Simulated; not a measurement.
# F6VNa, PBE with spin-orbit coupling: a self-consistent calculation at fixed positions

Program: an electronic-structure code (development build), plane waves with its own PAW datasets. The cell is a known structure type with other elements put in, at an estimated volume. It was generated, and needn't be a real material.

## Input

Lengths are in Å, energies in eV and positions fractional. Keys for the starting density, mixing and convergence are left out.

```yaml
crystal:
  lattice:
    - [0.0, 4.101992, 4.101992]
    - [4.101992, 0.0, 4.101992]
    - [4.101992, 4.101992, 0.0]
  atoms:
    - { symbol: F, position: [0.788, 0.212, 0.212] }
    - { symbol: F, position: [0.212, 0.788, 0.212] }
    - { symbol: F, position: [0.212, 0.788, 0.788] }
    - { symbol: F, position: [0.788, 0.212, 0.788] }
    - { symbol: F, position: [0.212, 0.212, 0.788] }
    - { symbol: F, position: [0.788, 0.788, 0.212] }
    - { symbol: V, position: [0.0, 0.0, 0.0], spin: 2, spin_axis: [0.70711, 0.70711, 0.0] }
    - { symbol: Na, position: [0.5, 0.5, 0.5] }
kpoints:
  mp_grid: { grid: [4, 4, 4], shift: [0.0, 0.0, 0.0] }
magnetization:
  noncollinear: true
  spin_orbit: true
scf:
  occupations: { method: fermi_dirac }
hamiltonian:
  pseudopotentials: { kind: paw_fr }
  xc: pbe
basis:
  ecutwfc: 420
```

## Result

- Free energy: -9254.8486 eV per cell, -1156.8561 eV per atom (its zero depends on the PAW datasets)
- Energy extrapolated to zero smearing: -9254.8486 eV per cell
- Valence electrons: 64
- k-points at the start of the run: 18
- Spin: spinor wavefunctions, with every site's spin moment under 0.01 μB

Electrons near each atom are the smooth valence density's integral over a sphere (radii in Å: F 0.96, V 1.40, Na 1.40). The spheres may overlap, only waves up to 11 Å⁻¹ are summed, and the values aren't ionic charges.

| Atom | Electrons |
|---|---|
| F 1 | 6.74 |
| F 2 | 6.74 |
| F 3 | 6.74 |
| F 4 | 6.74 |
| F 5 | 6.74 |
| F 6 | 6.74 |
| V 7 | 15.67 |
| Na 8 | 8.26 |

Long-wave Fourier components of the smooth valence density, as the integral over the cell of the density times exp(-iG·r), in electrons:

| h k l | d, Å | Re | Im |
|---|---|---|---|
| 0 0 1 | 4.737 | 11.6 | 0.00 |
| 0 1 0 | 4.737 | 11.6 | 0.00 |
| 1 0 0 | 4.737 | 11.6 | 0.00 |
| 1 1 1 | 4.737 | 11.6 | 0.00 |
| 0 1 1 | 4.102 | 30.6 | 0.00 |
| 1 0 1 | 4.102 | 30.6 | 0.00 |
| 1 1 0 | 4.102 | 30.6 | 0.00 |
| 1 2 1 | 2.901 | 6.08 | 0.00 |
| 2 1 1 | 2.901 | 6.08 | 0.00 |
| 0 1 -1 | 2.901 | 6.08 | 0.00 |
| 1 0 -1 | 2.901 | 6.08 | 0.00 |
| 1 1 2 | 2.901 | 6.08 | 0.00 |
| 1 -1 0 | 2.901 | 6.08 | 0.00 |
| 1 2 2 | 2.474 | -0.96 | 0.00 |

This state isn't known to be the ground state.
